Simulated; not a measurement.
# Cu2F2Zn2P2, PBE with spin-orbit coupling: a self-consistent calculation at fixed positions

Program: an electronic-structure code (development build), plane waves with its own PAW datasets. The cell is a known structure type with other elements put in, then strained and with its atoms displaced. It was generated, and needn't be a real material.

## Input

Lengths are in Å, energies in eV and positions fractional. Keys for the starting density, mixing and convergence are left out.

```yaml
crystal:
  lattice:
    - [3.564995, -0.025902, 0.013503]
    - [-0.025902, 3.608451, 0.008007]
    - [0.030183, 0.017898, 8.116377]
  atoms:
    - { symbol: Cu, position: [0.191174, 0.254916, 0.312507], spin: 1, spin_axis: [0.00372, 0.00221, 0.99999] }
    - { symbol: Cu, position: [0.827039, 0.830232, 0.709944], spin: 1, spin_axis: [0.00372, 0.00221, 0.99999] }
    - { symbol: F, position: [0.147659, 0.724391, 0.469253] }
    - { symbol: F, position: [0.723373, 0.21767, 0.496442] }
    - { symbol: Zn, position: [0.203567, 0.785779, 0.991002] }
    - { symbol: Zn, position: [0.755431, 0.219496, 0.98939] }
    - { symbol: P, position: [0.707172, 0.737656, 0.187545] }
    - { symbol: P, position: [0.262116, 0.167188, 0.813983] }
kpoints:
  mp_grid: { grid: [5, 5, 3], shift: [0.5, 0.5, 0.0] }
magnetization:
  noncollinear: true
  spin_orbit: true
scf:
  occupations: { method: fermi_dirac }
hamiltonian:
  pseudopotentials: { kind: paw_fr }
  xc: pbe
basis:
  ecutwfc: 420
```

## Result

- Free energy: -23012.0907 eV per cell, -2876.5113 eV per atom (its zero depends on the PAW datasets)
- Energy extrapolated to zero smearing: -23012.0118 eV per cell
- Valence electrons: 86
- k-points at the start of the run: 75
- Spin: spinor wavefunctions, with every site's spin moment under 0.01 μB

Electrons near each atom are the smooth valence density's integral over a sphere (radii in Å: Cu 1.40, F 0.96, Zn 1.40, P 1.39). The spheres may overlap, only waves up to 11 Å⁻¹ are summed, and the values aren't ionic charges.

| Atom | Electrons |
|---|---|
| Cu 1 | 18.17 |
| Cu 2 | 18.47 |
| F 3 | 6.64 |
| F 4 | 6.62 |
| Zn 5 | 12.22 |
| Zn 6 | 12.00 |
| P 7 | 4.51 |
| P 8 | 5.19 |

Long-wave Fourier components of the smooth valence density, as its integral over the cell times exp(-iG·r), in electrons:

| h k l | d, Å | Re | Im |
|---|---|---|---|
| 0 0 1 | 8.116 | 0.82 | 0.74 |
| 0 0 2 | 4.058 | 1.60 | 8.70 |
| 0 1 0 | 3.608 | 12.2 | -1.68 |
| 1 0 0 | 3.565 | 17.5 | 0.63 |
| 0 1 1 | 3.303 | -19.8 | 11.7 |
| 0 1 -1 | 3.292 | 24.2 | -6.49 |
| 1 0 1 | 3.273 | -26.5 | 2.90 |
| 1 0 -1 | 3.255 | 19.2 | -0.48 |
| 0 0 3 | 2.705 | 25.5 | -5.00 |
| 0 1 2 | 2.703 | 13.3 | -4.02 |
| 0 1 -2 | 2.690 | -18.1 | 1.46 |
| 1 0 2 | 2.688 | 13.5 | 2.06 |
| 1 0 -2 | 2.668 | -22.2 | -1.96 |
| 1 -1 0 | 2.554 | 4.41 | 0.87 |

This state isn't known to be the ground state.
